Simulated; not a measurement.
# B2F, LDA: a self-consistent calculation at fixed positions

Program: an electronic-structure code (development build), plane waves with its own PAW datasets. The cell is a known structure type with other elements put in, then strained and with its atoms displaced. It was generated, and needn't be a real material.

## Input

Lengths are in Å, energies in eV and positions fractional. Keys for the starting density, mixing and convergence are left out.

```yaml
crystal:
  lattice:
    - [1.421831, 2.478682, -0.013738]
    - [-1.407128, 2.470194, -0.003708]
    - [-0.012598, -0.01265, 3.538367]
  atoms:
    - { symbol: B, position: [0.318731, 0.333596, 0.492337] }
    - { symbol: B, position: [0.64811, 0.697036, 0.472819] }
    - { symbol: F, position: [0.05769, 0.986356, 0.002857] }
kpoints:
  mp_grid: { grid: [7, 7, 5], shift: [0.5, 0.5, 0.5] }
magnetization:
  spin_polarized: false
scf:
  occupations: { method: fermi_dirac }
  lower_state_search: "off"
hamiltonian:
  pseudopotentials: { kind: paw }
  xc: lda
basis:
  ecutwfc: 420
```

## Result

- Free energy: -1088.9883 eV per cell, -362.9961 eV per atom (its zero depends on the PAW datasets)
- Energy extrapolated to zero smearing: -1088.9678 eV per cell
- Valence electrons: 13
- k-points at the start of the run: 123
- Spin: not polarised

Electrons near each atom are the smooth valence density's integral over a sphere (radii in Å: B 1.15, F 0.96). The spheres may overlap, only waves up to 11 Å⁻¹ are summed, and the values aren't ionic charges.

| Atom | Electrons |
|---|---|
| B 1 | 3.16 |
| B 2 | 3.17 |
| F 3 | 6.57 |

Long-wave Fourier components of the smooth valence density, as its integral over the cell times exp(-iG·r), in electrons:

| h k l | d, Å | Re | Im |
|---|---|---|---|
| 0 0 1 | 3.538 | 2.41 | -0.45 |
| 1 1 0 | 2.474 | 3.59 | -1.31 |
| 1 0 0 | 2.462 | 3.60 | -1.77 |
| 0 1 0 | 2.450 | 4.10 | 0.46 |
| 1 1 -1 | 2.034 | 4.56 | -1.09 |
| 1 0 -1 | 2.030 | 4.29 | -1.35 |
| 1 1 1 | 2.021 | 4.44 | -1.09 |
| 0 1 1 | 2.017 | 4.36 | 0.27 |
| 1 0 1 | 2.012 | 4.23 | -1.36 |
| 0 1 -1 | 2.012 | 4.29 | 0.34 |
| 0 0 2 | 1.769 | 4.51 | 0.09 |
| 1 1 -2 | 1.444 | 2.11 | -0.52 |
| 1 0 -2 | 1.443 | 2.11 | -0.75 |
| 0 1 2 | 1.436 | 2.27 | 0.10 |

This state isn't known to be the ground state.
